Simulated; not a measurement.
# Cu4Sn2S6, PBE: a self-consistent calculation at fixed positions

Program: an electronic-structure code (development build), plane waves with its own PAW datasets. The cell is strained, with displaced atoms. It was generated, and needn't be a real material.

## Input

Lengths are in Å, energies in eV and positions fractional. Keys for the starting density, mixing and convergence are left out.

```yaml
crystal:
  lattice:
    - [3.420918, 5.632793, 0.039166]
    - [3.086684, -5.439759, -0.016156]
    - [2.152786, 0.034378, -6.130567]
  atoms:
    - { symbol: Cu, position: [0.108877, 0.926564, 0.967192] }
    - { symbol: Cu, position: [0.954004, 0.102479, 0.472408] }
    - { symbol: Cu, position: [0.789344, 0.264408, 0.972343] }
    - { symbol: Cu, position: [0.273946, 0.796179, 0.445017] }
    - { symbol: Sn, position: [0.446461, 0.61374, 0.953296] }
    - { symbol: Sn, position: [0.609442, 0.437803, 0.469435] }
    - { symbol: S, position: [0.814903, 0.017529, 0.844344] }
    - { symbol: S, position: [0.99525, 0.791764, 0.333654] }
    - { symbol: S, position: [0.66049, 0.121869, 0.318573] }
    - { symbol: S, position: [0.130013, 0.6767, 0.813694] }
    - { symbol: S, position: [0.4323, 0.266947, 0.876208] }
    - { symbol: S, position: [0.27303, 0.436112, 0.382602] }
kpoints:
  mp_grid: { grid: [3, 4, 3], shift: [0.0, 0.0, 0.0] }
magnetization:
  spin_polarized: false
scf:
  occupations: { method: fermi_dirac }
  lower_state_search: "off"
hamiltonian:
  pseudopotentials: { kind: paw }
  xc: pbe
basis:
  ecutwfc: 420
```

## Result

- Free energy: -43962.6550 eV per cell, -3663.5546 eV per atom (its zero depends on the PAW datasets)
- Energy extrapolated to zero smearing: -43962.6401 eV per cell
- Valence electrons: 140
- k-points at the start of the run: 19
- Spin: not polarised

Electrons near each atom are the smooth valence density's integral over a sphere (radii in Å: Cu 1.40, Sn 1.40, S 1.32). The spheres may overlap, only waves up to 11 Å⁻¹ are summed, and the values aren't ionic charges.

| Atom | Electrons |
|---|---|
| Cu 1 | 19.32 |
| Cu 2 | 19.03 |
| Cu 3 | 19.28 |
| Cu 4 | 19.08 |
| Sn 5 | 12.43 |
| Sn 6 | 12.47 |
| S 7 | 5.81 |
| S 8 | 5.70 |
| S 9 | 5.56 |
| S 10 | 5.62 |
| S 11 | 5.72 |
| S 12 | 5.67 |

Long-wave Fourier components of the smooth valence density, as its integral over the cell times exp(-iG·r), in electrons:

| h k l | d, Å | Re | Im |
|---|---|---|---|
| 0 0 1 | 6.138 | 0.37 | -1.18 |
| 1 -1 0 | 5.529 | -7.36 | -1.98 |
| 1 0 0 | 5.509 | 14.5 | -4.43 |
| 0 1 0 | 5.237 | 16.0 | -1.69 |
| 1 0 1 | 4.858 | -1.35 | 8.10 |
| 0 1 1 | 4.697 | 1.63 | -6.27 |
| 1 -1 -1 | 4.128 | -3.39 | -10.3 |
| 1 -1 1 | 4.088 | -3.42 | -4.49 |
| 1 0 -1 | 3.613 | 2.49 | 7.44 |
| 0 1 -1 | 3.520 | -2.63 | -4.04 |
| 2 -1 0 | 3.247 | -7.47 | -1.68 |
| 1 1 1 | 3.197 | 1.00 | 2.28 |
| 2 -1 1 | 3.088 | -16.8 | -76.2 |
| 1 0 2 | 3.088 | 18.2 | 2.00 |

This state isn't known to be the ground state.
